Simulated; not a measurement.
# Cs4H4, PBE: a self-consistent calculation at fixed positions

Program: an electronic-structure code (development build), plane waves with its own PAW datasets. The cell is strained, with displaced atoms. It was generated, and needn't be a real material.

## Input

Lengths are in Å, energies in eV and positions fractional. Keys for the starting density, mixing and convergence are left out.

```yaml
crystal:
  lattice:
    - [-6.491459, 3.189261, 3.251866]
    - [3.23071, -3.162834, 6.447266]
    - [3.292283, 3.263048, 0.019321]
  atoms:
    - { symbol: Cs, position: [0.027164, 0.946669, 0.028182] }
    - { symbol: Cs, position: [0.996153, 0.561498, 0.551022] }
    - { symbol: Cs, position: [0.504022, 0.853079, 0.27858] }
    - { symbol: Cs, position: [0.536471, 0.222419, 0.861094] }
    - { symbol: H, position: [0.220285, 0.386796, 0.057592] }
    - { symbol: H, position: [0.300028, 0.895759, 0.522135] }
    - { symbol: H, position: [0.725077, 0.092728, 0.32966] }
    - { symbol: H, position: [0.672847, 0.607169, 0.875457] }
kpoints:
  mp_grid: { grid: [3, 3, 4], shift: [0.5, 0.5, 0.0] }
magnetization:
  spin_polarized: false
scf:
  occupations: { method: fermi_dirac }
  lower_state_search: "off"
hamiltonian:
  pseudopotentials: { kind: paw }
  xc: pbe
basis:
  ecutwfc: 420
```

## Result

- Free energy: -22745.7900 eV per cell, -2843.2238 eV per atom (its zero depends on the PAW datasets)
- Energy extrapolated to zero smearing: -22745.7900 eV per cell
- Valence electrons: 40
- k-points at the start of the run: 19
- Spin: not polarised

Electrons near each atom are the smooth valence density's integral over a sphere (radii in Å: Cs 1.40, H 0.66). The spheres may overlap, only waves up to 11 Å⁻¹ are summed, and the values aren't ionic charges.

| Atom | Electrons |
|---|---|
| Cs 1 | 6.69 |
| Cs 2 | 6.68 |
| Cs 3 | 6.75 |
| Cs 4 | 6.70 |
| H 5 | 0.56 |
| H 6 | 0.64 |
| H 7 | 0.64 |
| H 8 | 0.57 |

Long-wave Fourier components of the smooth valence density, as its integral over the cell times exp(-iG·r), in electrons:

| h k l | d, Å | Re | Im |
|---|---|---|---|
| 0 1 0 | 7.765 | 5.86 | 3.83 |
| 1 0 0 | 7.469 | -0.84 | 0.68 |
| 1 -1 0 | 5.892 | -6.60 | -5.57 |
| 1 1 0 | 4.986 | -3.24 | 3.74 |
| 1 0 -1 | 4.430 | -1.10 | -1.68 |
| 0 0 1 | 4.424 | 2.79 | -0.81 |
| 1 -1 -1 | 3.951 | 1.03 | -3.26 |
| 0 1 -1 | 3.908 | 0.23 | 0.92 |
| 0 2 0 | 3.883 | 2.25 | 2.47 |
| 0 1 1 | 3.782 | 10.6 | -8.86 |
| 1 1 -1 | 3.752 | 12.3 | 2.34 |
| 2 0 0 | 3.734 | 13.1 | -4.17 |
| 1 -2 0 | 3.705 | 6.59 | 1.33 |
| 2 -1 0 | 3.607 | 4.15 | -3.56 |

This state isn't known to be the ground state.
